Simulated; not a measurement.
# F6Rh2, PBE: a self-consistent calculation at fixed positions

Program: an electronic-structure code (development build), plane waves with its own PAW datasets. The cell is strained, with displaced atoms. It was generated, and needn't be a real material.

## Input

Lengths are in Å, energies in eV and positions fractional. Keys for the starting density, mixing and convergence are left out.

```yaml
crystal:
  lattice:
    - [2.21439, -1.608051, -4.062247]
    - [0.037194, 2.665952, -4.003007]
    - [3.053736, 1.639688, 4.034576]
  atoms:
    - { symbol: F, position: [0.926281, 0.590178, 0.757102] }
    - { symbol: F, position: [0.255062, 0.873297, 0.733787] }
    - { symbol: F, position: [0.607451, 0.242788, 0.731506] }
    - { symbol: F, position: [0.060647, 0.418337, 0.257806] }
    - { symbol: F, position: [0.757467, 0.089374, 0.2695] }
    - { symbol: F, position: [0.415437, 0.714927, 0.216903] }
    - { symbol: Rh, position: [0.996236, 0.983953, 0.964569], spin: 1, spin_axis: [-0.86212, -0.50176, 0.07067] }
    - { symbol: Rh, position: [0.504536, 0.501908, 0.517907], spin: 1, spin_axis: [0.21372, 0.22065, -0.95165] }
kpoints:
  mp_grid: { grid: [5, 5, 4], shift: [0.5, 0.0, 0.0] }
magnetization:
  noncollinear: true
  spin_orbit: false
scf:
  occupations: { method: fermi_dirac }
hamiltonian:
  pseudopotentials: { kind: paw }
  xc: pbe
basis:
  ecutwfc: 420
```

## Result

- Free energy: -17649.6704 eV per cell, -2206.2088 eV per atom (its zero depends on the PAW datasets)
- Energy extrapolated to zero smearing: -17649.6651 eV per cell
- Valence electrons: 76
- k-points at the start of the run: 51
- Spin: spinor wavefunctions, with every site's spin moment under 0.01 μB

Electrons near each atom are the smooth valence density's integral over a sphere (radii in Å: F 0.96, Rh 1.40). The spheres may overlap, only waves up to 11 Å⁻¹ are summed, and the values aren't ionic charges.

| Atom | Electrons |
|---|---|
| F 1 | 6.79 |
| F 2 | 6.86 |
| F 3 | 6.88 |
| F 4 | 6.67 |
| F 5 | 6.69 |
| F 6 | 6.71 |
| Rh 7 | 16.99 |
| Rh 8 | 17.15 |

Long-wave Fourier components of the smooth valence density, as the integral over the cell of the density times exp(-iG·r), in electrons:

| h k l | d, Å | Re | Im |
|---|---|---|---|
| 0 0 1 | 4.500 | -1.10 | 4.39 |
| 1 1 -1 | 4.032 | 0.91 | -3.93 |
| 1 0 0 | 4.000 | 1.20 | 1.84 |
| 0 1 0 | 3.962 | -2.12 | 2.65 |
| 1 0 -1 | 3.595 | 22.6 | -2.05 |
| 1 1 0 | 3.570 | 26.7 | 1.85 |
| 0 1 -1 | 3.508 | 23.8 | 1.02 |
| 1 1 -2 | 2.641 | 18.2 | 0.86 |
| 0 1 1 | 2.627 | 15.5 | 4.33 |
| 1 0 1 | 2.614 | 18.0 | -0.06 |
| 2 1 -1 | 2.449 | 6.45 | -0.29 |
| 1 2 -1 | 2.404 | 2.22 | -0.50 |
| 1 -1 0 | 2.398 | 1.46 | 0.68 |
| 1 0 -2 | 2.288 | 0.53 | -9.11 |

This state isn't known to be the ground state.
